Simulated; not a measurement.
# Os, PBE: a self-consistent calculation at fixed positions

Program: an electronic-structure code (development build), plane waves with its own PAW datasets. The system is an isolated atom, molecule or cluster in a periodic box.

## Input

Lengths are in Å, energies in eV and positions fractional. Keys for the starting density, mixing and convergence are left out.

```yaml
crystal:
  lattice:
    - [6.188248, 0.0, 0.0]
    - [0.0, 5.634848, 0.0]
    - [0.0, 0.0, 5.7207]
  atoms:
    - { symbol: Os, position: [0.934472, 0.744857, 0.004639] }
kpoints:
  mp_grid: { grid: [1, 1, 1], shift: [0.0, 0.0, 0.0] }
magnetization:
  spin_polarized: false
scf:
  occupations: { method: fermi_dirac }
  lower_state_search: "off"
hamiltonian:
  pseudopotentials: { kind: paw }
  xc: pbe
basis:
  ecutwfc: 420
```

## Result

- Free energy: -11374.8454 eV per cell, -11374.8454 eV per atom (its zero depends on the PAW datasets)
- Energy extrapolated to zero smearing: -11374.4859 eV per cell
- Valence electrons: 16
- k-points at the start of the run: 1
- Spin: not polarised

Electrons near each atom are the smooth valence density's integral over a sphere (radii in Å: Os 1.40). The spheres may overlap, only waves up to 11 Å⁻¹ are summed, and the values aren't ionic charges.

| Atom | Electrons |
|---|---|
| Os 1 | 13.98 |

Long-wave Fourier components of the smooth valence density, as its integral over the cell times exp(-iG·r), in electrons:

| h k l | d, Å | Re | Im |
|---|---|---|---|
| 1 0 0 | 6.188 | 12.5 | 5.46 |
| 0 0 1 | 5.721 | 13.3 | -0.39 |
| 0 1 0 | 5.635 | -0.43 | 13.2 |
| 1 0 1 | 4.201 | 10.7 | 4.32 |
| 1 0 -1 | 4.201 | 10.5 | 4.94 |
| 1 1 0 | 4.166 | -4.94 | 10.4 |
| 1 -1 0 | 4.166 | 4.26 | -10.7 |
| 0 1 1 | 4.014 | -0.04 | 11.2 |
| 0 1 -1 | 4.014 | -0.69 | 11.2 |
| 1 1 1 | 3.368 | -4.00 | 9.09 |
| 1 1 -1 | 3.368 | -4.52 | 8.84 |
| 1 -1 1 | 3.368 | 3.41 | -9.32 |
| 1 -1 -1 | 3.368 | 3.94 | -9.11 |
| 2 0 0 | 3.094 | 6.33 | 6.83 |

This state isn't known to be the ground state.
